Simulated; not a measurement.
# LuBi2O5BrSi3, PBE: a self-consistent calculation at fixed positions

Program: an electronic-structure code (development build), plane waves with its own PAW datasets. The cell is a stack of two films. It was generated, and needn't be a real material.

## Input

Lengths are in Å, energies in eV and positions fractional. Keys for the starting density, mixing and convergence are left out.

```yaml
crystal:
  lattice:
    - [3.775478, 0.064615, -0.039037]
    - [0.064615, 3.827782, -0.018258]
    - [-0.136511, -0.063846, 13.478775]
  atoms:
    - { symbol: Lu, position: [0.619462, 0.432741, 0.426037] }
    - { symbol: Bi, position: [0.128243, 0.887896, 0.257278] }
    - { symbol: Bi, position: [0.236807, 0.895995, 0.6287] }
    - { symbol: O, position: [0.159301, 0.355225, 0.311983] }
    - { symbol: O, position: [0.649044, 0.952691, 0.311879] }
    - { symbol: O, position: [0.264398, 0.398925, 0.535055] }
    - { symbol: O, position: [0.779756, 0.919499, 0.506618] }
    - { symbol: Br, position: [0.797787, 0.372029, 0.062354] }
    - { symbol: O, position: [0.967467, 0.191331, 0.90839] }
    - { symbol: Si, position: [0.90561, 0.731858, 0.771207] }
    - { symbol: Si, position: [0.450579, 0.19159, 0.775897] }
    - { symbol: Si, position: [0.467508, 0.734514, 0.910781] }
kpoints:
  mp_grid: { grid: [5, 5, 2], shift: [0.5, 0.5, 0.5] }
magnetization:
  spin_polarized: false
scf:
  occupations: { method: cold, width: 0.0378 }
  lower_state_search: "off"
hamiltonian:
  pseudopotentials: { kind: paw }
  xc: pbe
basis:
  ecutwfc: 420
```

## Result

- Free energy: -47046.9205 eV per cell, -3920.5767 eV per atom (its zero depends on the PAW datasets)
- Energy extrapolated to zero smearing: -47046.9208 eV per cell
- Valence electrons: 104
- k-points at the start of the run: 25
- Spin: not polarised

Electrons near each atom are the smooth valence density's integral over a sphere (radii in Å: Lu 1.40, Bi 1.40, O 0.95, Br 1.40, Si 1.40). The spheres may overlap, only waves up to 11 Å⁻¹ are summed, and the values aren't ionic charges.

| Atom | Electrons |
|---|---|
| Lu 1 | 23.11 |
| Bi 2 | 13.31 |
| Bi 3 | 12.94 |
| O 4 | 5.84 |
| O 5 | 5.83 |
| O 6 | 5.70 |
| O 7 | 5.62 |
| Br 8 | 5.99 |
| O 9 | 5.38 |
| Si 10 | 3.50 |
| Si 11 | 3.48 |
| Si 12 | 2.92 |

Long-wave Fourier components of the smooth valence density, as its integral over the cell times exp(-iG·r), in electrons:

| h k l | d, Å | Re | Im |
|---|---|---|---|
| 0 0 1 | 13.476 | -33.2 | -14.3 |
| 0 0 2 | 6.738 | 4.89 | 17.2 |
| 0 0 3 | 4.492 | 5.01 | 4.49 |
| 0 1 0 | 3.826 | -1.20 | -4.54 |
| 1 0 0 | 3.773 | -2.29 | 1.36 |
| 0 1 -1 | 3.689 | 10.8 | -6.99 |
| 0 1 1 | 3.672 | 5.07 | 5.27 |
| 1 0 -1 | 3.653 | 7.79 | -2.61 |
| 1 0 1 | 3.615 | 22.0 | 0.60 |
| 0 0 4 | 3.369 | 1.15 | 2.17 |
| 0 1 -2 | 3.340 | -31.4 | 1.96 |
| 1 0 -2 | 3.321 | 6.96 | 25.5 |
| 0 1 2 | 3.314 | -6.02 | -26.0 |
| 1 0 2 | 3.264 | -28.8 | 8.03 |

This state isn't known to be the ground state.
